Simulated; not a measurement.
# Tb2As2, PBE +U: a self-consistent calculation at fixed positions

Program: an electronic-structure code (development build), plane waves with its own PAW datasets. The cell is a known structure type with other elements put in, at an estimated volume. It was generated, and needn't be a real material.

## Input

Lengths are in Å, energies in eV and positions fractional. Keys for the starting density, mixing and convergence are left out.

```yaml
crystal:
  lattice:
    - [5.73035683, 2.86517841, 2.86517841]
    - [2.86517841, 5.73035683, 2.86517841]
    - [2.86517841, 2.86517841, 5.73035683]
  atoms:
    - { symbol: Tb, position: [0.0, 0.0, 0.0], spin: 6.0 }
    - { symbol: Tb, position: [0.5, 0.5, 0.5], spin: -6.0 }
    - { symbol: As, position: [0.25, 0.25, 0.25] }
    - { symbol: As, position: [0.75, 0.75, 0.75] }
kpoints:
  mp_grid: { grid: [5, 5, 5], shift: [0.0, 0.0, 0.0] }
magnetization:
  spin_polarized: true
scf:
  occupations: { method: fermi_dirac, width: 0.0191 }
hamiltonian:
  pseudopotentials: { kind: paw }
  xc: pbe
  hubbard:
    sites: [{ species: Tb, l: f, u_eff: 7.43 }]
    projectors: all-electron-ortho-atomic
basis:
  ecutwfc: 420
```

## Result

- Free energy: -29604.7090 eV per cell, -7401.1773 eV per atom (its zero depends on the PAW datasets)
- Energy extrapolated to zero smearing: -29604.7087 eV per cell
- Valence electrons: 68
- k-points at the start of the run: 19
- Spin: collinear
- Total spin moment of the cell: about 0.0 μB

Electrons near each atom are the smooth valence density's integral over a sphere (radii in Å: Tb 1.40, As 1.40). The spheres may overlap, only waves up to 11 Å⁻¹ are summed, and the values aren't ionic charges. The spin moments are the program's own, from other spheres that don't overlap.

| Atom | Electrons | Spin moment, μB |
|---|---|---|
| Tb 1 | 16.72 | 6.04 |
| Tb 2 | 16.72 | -6.04 |
| As 3 | 14.31 | 0.00 |
| As 4 | 14.31 | 0.00 |

Long-wave Fourier components of the smooth valence density, as its integral over the cell times exp(-iG·r), in electrons:

| h k l | d, Å | Re | Im |
|---|---|---|---|
| 0 1 1 | 3.308 | 3.06 | 0.00 |
| 1 0 1 | 3.308 | 3.06 | 0.00 |
| 1 1 0 | 3.308 | 3.06 | 0.00 |
| 2 2 2 | 3.308 | 3.07 | 0.00 |
| 1 1 2 | 2.865 | 41.7 | 0.00 |
| 1 2 1 | 2.865 | 41.7 | 0.00 |
| 2 1 1 | 2.865 | 41.7 | 0.00 |
| 0 1 -1 | 2.026 | 29.8 | 0.00 |
| 1 0 -1 | 2.026 | 29.8 | 0.00 |
| 1 -1 0 | 2.026 | 29.8 | 0.00 |
| 3 2 3 | 2.026 | 29.8 | 0.00 |
| 2 3 3 | 2.026 | 29.8 | 0.00 |
| 3 3 2 | 2.026 | 29.8 | 0.00 |
| 0 0 2 | 1.728 | 0.11 | 0.00 |

This state isn't known to be the ground state. An open f shell has many self-consistent states, and a run often ends in a higher one.
